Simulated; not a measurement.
# Au6S5Cs4, PBE: a self-consistent calculation at fixed positions

Program: an electronic-structure code (development build), plane waves with its own PAW datasets. The cell is a slab in vacuum. It was generated, and needn't be a real material.

## Input

Lengths are in Å, energies in eV and positions fractional. Keys for the starting density, mixing and convergence are left out.

```yaml
crystal:
  lattice:
    - [5.283784, 0.0, 0.0]
    - [-0.09569, -10.291299, 0.0]
    - [0.0, 0.0, 16.952544]
  atoms:
    - { symbol: Au, position: [0.070442, 0.152008, 0.417502] }
    - { symbol: Au, position: [0.094432, 0.907493, 0.282747] }
    - { symbol: Au, position: [0.102806, 0.83976, 0.481244] }
    - { symbol: Au, position: [0.057664, 0.405378, 0.328549] }
    - { symbol: Au, position: [0.116269, 0.327133, 0.135527] }
    - { symbol: Au, position: [0.073214, 0.643103, 0.20289] }
    - { symbol: S, position: [0.295253, 0.343378, 0.438033] }
    - { symbol: S, position: [0.278189, 0.845121, 0.180605] }
    - { symbol: S, position: [0.293044, 0.215506, 0.049401] }
    - { symbol: Cs, position: [0.855275, 0.964493, 0.041842] }
    - { symbol: Cs, position: [0.538624, 0.563185, 0.049161] }
    - { symbol: Cs, position: [0.513812, 0.172996, 0.262445] }
    - { symbol: Cs, position: [0.587913, 0.659049, 0.363393] }
    - { symbol: S, position: [0.849672, 0.463529, 0.218646] }
    - { symbol: S, position: [0.872342, 0.962536, 0.396053] }
kpoints:
  mp_grid: { grid: [4, 2, 1], shift: [0.5, 0.0, 0.0] }
magnetization:
  spin_polarized: false
scf:
  occupations: { method: fermi_dirac }
  lower_state_search: "off"
hamiltonian:
  pseudopotentials: { kind: paw }
  xc: pbe
basis:
  ecutwfc: 420
```

## Result

- Free energy: -106095.0964 eV per cell, -7073.0064 eV per atom (its zero depends on the PAW datasets)
- Energy extrapolated to zero smearing: -106095.0290 eV per cell
- Valence electrons: 180
- k-points at the start of the run: 4
- Spin: not polarised

Electrons near each atom are the smooth valence density's integral over a sphere (radii in Å: Au 1.40, S 1.32, Cs 1.40). The spheres may overlap, only waves up to 11 Å⁻¹ are summed, and the values aren't ionic charges.

| Atom | Electrons |
|---|---|
| Au 1 | 17.98 |
| Au 2 | 18.16 |
| Au 3 | 17.77 |
| Au 4 | 18.00 |
| Au 5 | 18.10 |
| Au 6 | 18.03 |
| S 7 | 5.38 |
| S 8 | 5.69 |
| S 9 | 5.54 |
| Cs 10 | 6.67 |
| Cs 11 | 6.67 |
| Cs 12 | 6.70 |
| Cs 13 | 6.69 |
| S 14 | 5.71 |
| S 15 | 5.62 |

Long-wave Fourier components of the smooth valence density, as the integral over the cell of the density times exp(-iG·r), in electrons:

| h k l | d, Å | Re | Im |
|---|---|---|---|
| 0 0 1 | 16.953 | -20.5 | -117 |
| 0 1 0 | 10.291 | 1.61 | -3.08 |
| 0 1 1 | 8.797 | -23.6 | 3.29 |
| 0 1 -1 | 8.797 | -16.9 | -14.5 |
| 0 0 2 | 8.476 | -11.5 | 13.6 |
| 0 1 2 | 6.543 | 24.0 | 11.4 |
| 0 1 -2 | 6.543 | 14.7 | -22.9 |
| 0 0 3 | 5.651 | -5.80 | -20.5 |
| 1 0 0 | 5.284 | 71.3 | -46.0 |
| 0 2 0 | 5.146 | -8.58 | 25.3 |
| 1 0 1 | 5.044 | -53.2 | -38.9 |
| 1 0 -1 | 5.044 | 6.62 | 59.8 |
| 0 1 3 | 4.953 | -23.5 | -18.4 |
| 0 1 -3 | 4.953 | 28.1 | -7.38 |

This state isn't known to be the ground state.
